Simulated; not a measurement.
# SnTl2Cl6, r2SCAN: a self-consistent calculation at fixed positions

Program: an electronic-structure code (development build), plane waves with its own PAW datasets. The cell is a crystal's, with a point defect. It was generated, and needn't be a real material.

## Input

Lengths are in Å, energies in eV and positions fractional. Keys for the starting density, mixing and convergence are left out.

```yaml
crystal:
  lattice:
    - [-0.044006, 4.947146, 5.06003]
    - [5.053151, -0.049136, 5.06516]
    - [5.076756, 4.97588, -0.072741]
  atoms:
    - { symbol: Sn, position: [0.01874, 0.014821, 0.973895] }
    - { symbol: Tl, position: [0.250581, 0.252973, 0.252082] }
    - { symbol: Cl, position: [0.73689, 0.756269, 0.742184] }
    - { symbol: Cl, position: [0.734735, 0.277245, 0.241872] }
    - { symbol: Cl, position: [0.279704, 0.736644, 0.220731] }
    - { symbol: Tl, position: [0.227994, 0.752723, 0.784861] }
    - { symbol: Cl, position: [0.748257, 0.22249, 0.815264] }
    - { symbol: Cl, position: [0.242225, 0.218978, 0.747065] }
    - { symbol: Cl, position: [0.757388, 0.71514, 0.264968] }
kpoints:
  mp_grid: { grid: [3, 3, 3], shift: [0.0, 0.0, 0.0] }
magnetization:
  spin_polarized: false
scf:
  occupations: { method: fermi_dirac, width: 0.0311 }
  lower_state_search: "off"
hamiltonian:
  pseudopotentials: { kind: paw }
  xc: r2scan
basis:
  ecutwfc: 500
```

## Result

- Free energy: -35460.4273 eV per cell, -3940.0475 eV per atom (its zero depends on the PAW datasets)
- Energy extrapolated to zero smearing: -35460.4179 eV per cell
- Valence electrons: 82
- k-points at the start of the run: 14
- Spin: not polarised

Electrons near each atom are the smooth valence density's integral over a sphere (radii in Å: Sn 1.40, Tl 1.40, Cl 1.28). The spheres may overlap, only waves up to 11 Å⁻¹ are summed, and the values aren't ionic charges.

| Atom | Electrons |
|---|---|
| Sn 1 | 12.71 |
| Tl 2 | 11.07 |
| Cl 3 | 6.06 |
| Cl 4 | 6.14 |
| Cl 5 | 6.15 |
| Tl 6 | 11.31 |
| Cl 7 | 6.33 |
| Cl 8 | 6.32 |
| Cl 9 | 6.11 |

Long-wave Fourier components of the smooth valence density, as its integral over the cell times exp(-iG·r), in electrons:

| h k l | d, Å | Re | Im |
|---|---|---|---|
| 0 0 1 | 5.886 | 16.4 | 1.18 |
| 0 1 0 | 5.851 | 11.2 | -0.72 |
| 1 0 0 | 5.842 | 11.3 | -10.0 |
| 1 1 1 | 5.775 | 16.2 | 8.48 |
| 1 1 0 | 5.098 | 10.5 | -3.40 |
| 0 1 1 | 5.087 | 1.76 | 6.18 |
| 1 0 1 | 4.986 | 11.0 | 1.66 |
| 1 0 -1 | 3.625 | 8.68 | -5.67 |
| 0 1 -1 | 3.592 | 17.2 | -6.18 |
| 1 2 1 | 3.577 | 9.70 | -2.33 |
| 1 -1 0 | 3.568 | 9.23 | -1.96 |
| 1 1 2 | 3.553 | 10.3 | 6.34 |
| 2 1 1 | 3.537 | 16.7 | -0.57 |
| 1 1 -1 | 3.091 | 13.6 | -9.20 |

This state isn't known to be the ground state.
